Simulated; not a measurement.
# OCH2, PBE: a self-consistent calculation at fixed positions

Program: an electronic-structure code (development build), plane waves with its own PAW datasets. The system is an isolated atom, molecule or cluster in a periodic box.

## Input

Lengths are in Å, energies in eV and positions fractional. Keys for the starting density, mixing and convergence are left out.

```yaml
crystal:
  lattice:
    - [8.619151, 0.0, 0.0]
    - [0.0, 8.37591, 0.0]
    - [0.0, 0.0, 8.960553]
  atoms:
    - { symbol: O, position: [0.58747571, 0.545588961, 0.603193105] }
    - { symbol: C, position: [0.503049206, 0.514695792, 0.499592872] }
    - { symbol: H, position: [0.513969885, 0.575495779, 0.396806895] }
    - { symbol: H, position: [0.41252429, 0.424504221, 0.511281997] }
kpoints:
  mp_grid: { grid: [1, 1, 1], shift: [0.0, 0.0, 0.0] }
magnetization:
  spin_polarized: false
scf:
  occupations: { method: fixed }
  lower_state_search: "off"
hamiltonian:
  pseudopotentials: { kind: paw }
  xc: pbe
basis:
  ecutwfc: 420
```

## Result

- Free energy: -848.8213 eV per cell, -212.2053 eV per atom (its zero depends on the PAW datasets)
- Valence electrons: 12
- k-points at the start of the run: 1
- Spin: not polarised

Electrons near each atom are the smooth valence density's integral over a sphere (radii in Å: O 0.95, C 1.06, H 0.66). The spheres may overlap, only waves up to 11 Å⁻¹ are summed, and the values aren't ionic charges.

| Atom | Electrons |
|---|---|
| O 1 | 5.92 |
| C 2 | 5.12 |
| H 3 | 0.93 |
| H 4 | 0.88 |

Long-wave Fourier components of the smooth valence density, as its integral over the cell times exp(-iG·r), in electrons:

| h k l | d, Å | Re | Im |
|---|---|---|---|
| 0 0 1 | 8.961 | -9.98 | 3.17 |
| 1 0 0 | 8.619 | -10.3 | 2.83 |
| 0 1 0 | 8.376 | -10.9 | 2.02 |
| 1 0 1 | 6.212 | 6.87 | -4.58 |
| 1 0 -1 | 6.212 | 10.4 | 0.42 |
| 0 1 1 | 6.119 | 8.34 | -4.46 |
| 0 1 -1 | 6.119 | 9.79 | 1.39 |
| 1 1 0 | 6.007 | 8.28 | -4.33 |
| 1 -1 0 | 6.007 | 10.5 | -0.88 |
| 1 1 1 | 4.989 | -4.79 | 5.06 |
| 1 1 -1 | 4.989 | -9.13 | 1.41 |
| 1 -1 1 | 4.989 | -7.69 | 3.41 |
| 1 -1 -1 | 4.989 | -9.84 | -2.21 |
| 0 0 2 | 4.480 | 5.37 | -4.44 |

This state isn't known to be the ground state.
